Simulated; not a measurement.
# Nd2O2, r2SCAN: a self-consistent calculation at fixed positions

Program: an electronic-structure code (development build), plane waves with its own PAW datasets. The cell is a known structure type with other elements put in, at an estimated volume. It was generated, and needn't be a real material.

## Input

Lengths are in Å, energies in eV and positions fractional. Keys for the starting density, mixing and convergence are left out.

```yaml
crystal:
  lattice:
    - [5.15981106, 2.57990553, 2.57990553]
    - [2.57990553, 5.15981106, 2.57990553]
    - [2.57990553, 2.57990553, 5.15981106]
  atoms:
    - { symbol: Nd, position: [0.0, 0.0, 0.0], spin: 4.0 }
    - { symbol: Nd, position: [0.5, 0.5, 0.5], spin: 4.0 }
    - { symbol: O, position: [0.25, 0.25, 0.25] }
    - { symbol: O, position: [0.75, 0.75, 0.75] }
kpoints:
  mp_grid: { grid: [6, 6, 6], shift: [0.0, 0.0, 0.0] }
magnetization:
  spin_polarized: true
scf:
  occupations: { method: fermi_dirac, width: 0.0298 }
hamiltonian:
  pseudopotentials: { kind: paw }
  xc: r2scan
basis:
  ecutwfc: 500
```

## Result

- Free energy: -15834.8627 eV per cell, -3958.7157 eV per atom (its zero depends on the PAW datasets)
- Energy extrapolated to zero smearing: -15834.8566 eV per cell
- Valence electrons: 40
- k-points at the start of the run: 112 (the crystal's symmetry wasn't imposed)
- Spin: collinear
- Total spin moment of the cell: about 7.3 μB

Electrons near each atom are the smooth valence density's integral over a sphere (radii in Å: Nd 1.40, O 0.95). The spheres may overlap, only waves up to 11 Å⁻¹ are summed, and the values aren't ionic charges. The spin moments are the program's own, from other spheres that don't overlap.

| Atom | Electrons | Spin moment, μB |
|---|---|---|
| Nd 1 | 11.63 | 3.36 |
| Nd 2 | 11.63 | 3.36 |
| O 3 | 5.65 | -0.05 |
| O 4 | 5.65 | -0.05 |

Long-wave Fourier components of the smooth valence density, as its integral over the cell times exp(-iG·r), in electrons:

| h k l | d, Å | Re | Im |
|---|---|---|---|
| 0 1 1 | 2.979 | 4.14 | 0.00 |
| 1 0 1 | 2.979 | 4.14 | 0.00 |
| 1 1 0 | 2.979 | 4.14 | 0.00 |
| 2 2 2 | 2.979 | 4.15 | 0.00 |
| 1 1 2 | 2.580 | 19.0 | 0.00 |
| 1 2 1 | 2.580 | 19.0 | 0.00 |
| 2 1 1 | 2.580 | 19.0 | 0.00 |
| 1 0 -1 | 1.824 | 10.1 | 0.00 |
| 1 -1 0 | 1.824 | 10.1 | 0.00 |
| 0 1 -1 | 1.824 | 10.1 | 0.00 |
| 2 3 3 | 1.824 | 10.2 | 0.00 |
| 3 2 3 | 1.824 | 10.2 | 0.00 |
| 3 3 2 | 1.824 | 10.2 | 0.00 |
| 0 0 2 | 1.556 | -1.18 | 0.00 |

This state isn't known to be the ground state. An open f shell has many self-consistent states, and a run often ends in a higher one.
